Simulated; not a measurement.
# Eu2Mn2Na2, r2SCAN: a self-consistent calculation at fixed positions

Program: an electronic-structure code (development build), plane waves with its own PAW datasets. The cell is a known structure type with other elements put in, at an estimated volume. It was generated, and needn't be a real material.

## Input

Lengths are in Å, energies in eV and positions fractional. Keys for the starting density, mixing and convergence are left out.

```yaml
crystal:
  lattice:
    - [4.514439, 0.0, 0.0]
    - [0.0, 4.514439, 0.0]
    - [0.0, 0.0, 7.595979]
  atoms:
    - { symbol: Eu, position: [0.0, 0.5, 0.213] }
    - { symbol: Eu, position: [0.5, 0.0, 0.787] }
    - { symbol: Mn, position: [0.0, 0.0, 0.0] }
    - { symbol: Mn, position: [0.5, 0.5, 0.0] }
    - { symbol: Na, position: [0.0, 0.5, 0.64] }
    - { symbol: Na, position: [0.5, 0.0, 0.36] }
kpoints:
  mp_grid: { grid: [4, 4, 3], shift: [0.0, 0.0, 0.0] }
magnetization:
  spin_polarized: false
scf:
  occupations: { method: fermi_dirac, width: 0.0318 }
hamiltonian:
  pseudopotentials: { kind: paw }
  xc: r2scan
basis:
  ecutwfc: 500
```

## Result

- Free energy: -28323.5361 eV per cell, -4720.5893 eV per atom (its zero depends on the PAW datasets)
- Energy extrapolated to zero smearing: -28323.5063 eV per cell
- Valence electrons: 82
- k-points at the start of the run: 26 (the crystal's symmetry wasn't imposed)
- Spin: not polarised

Electrons near each atom are the smooth valence density's integral over a sphere (radii in Å: Eu 1.40, Mn 1.40, Na 1.40). The spheres may overlap, only waves up to 11 Å⁻¹ are summed, and the values aren't ionic charges.

| Atom | Electrons |
|---|---|
| Eu 1 | 14.89 |
| Eu 2 | 14.89 |
| Mn 3 | 14.31 |
| Mn 4 | 14.31 |
| Na 5 | 8.30 |
| Na 6 | 8.30 |

Long-wave Fourier components of the smooth valence density, as its integral over the cell times exp(-iG·r), in electrons:

| h k l | d, Å | Re | Im |
|---|---|---|---|
| 0 0 1 | 7.596 | 24.6 | 0.00 |
| 0 1 1 | 3.881 | 0.00 | 11.4 |
| 0 1 -1 | 3.881 | 0.00 | -11.4 |
| 1 0 1 | 3.881 | 0.00 | -11.4 |
| 1 0 -1 | 3.881 | 0.00 | 11.4 |
| 0 0 2 | 3.798 | 0.43 | 0.00 |
| 1 1 0 | 3.192 | -12.2 | 0.00 |
| 1 -1 0 | 3.192 | -12.2 | 0.00 |
| 1 1 1 | 2.943 | 24.5 | 0.00 |
| 1 1 -1 | 2.943 | 24.5 | 0.00 |
| 1 -1 1 | 2.943 | 24.5 | 0.00 |
| 1 -1 -1 | 2.943 | 24.5 | 0.00 |
| 0 1 2 | 2.906 | 0.00 | 21.2 |
| 0 1 -2 | 2.906 | 0.00 | -21.2 |

This state isn't known to be the ground state.
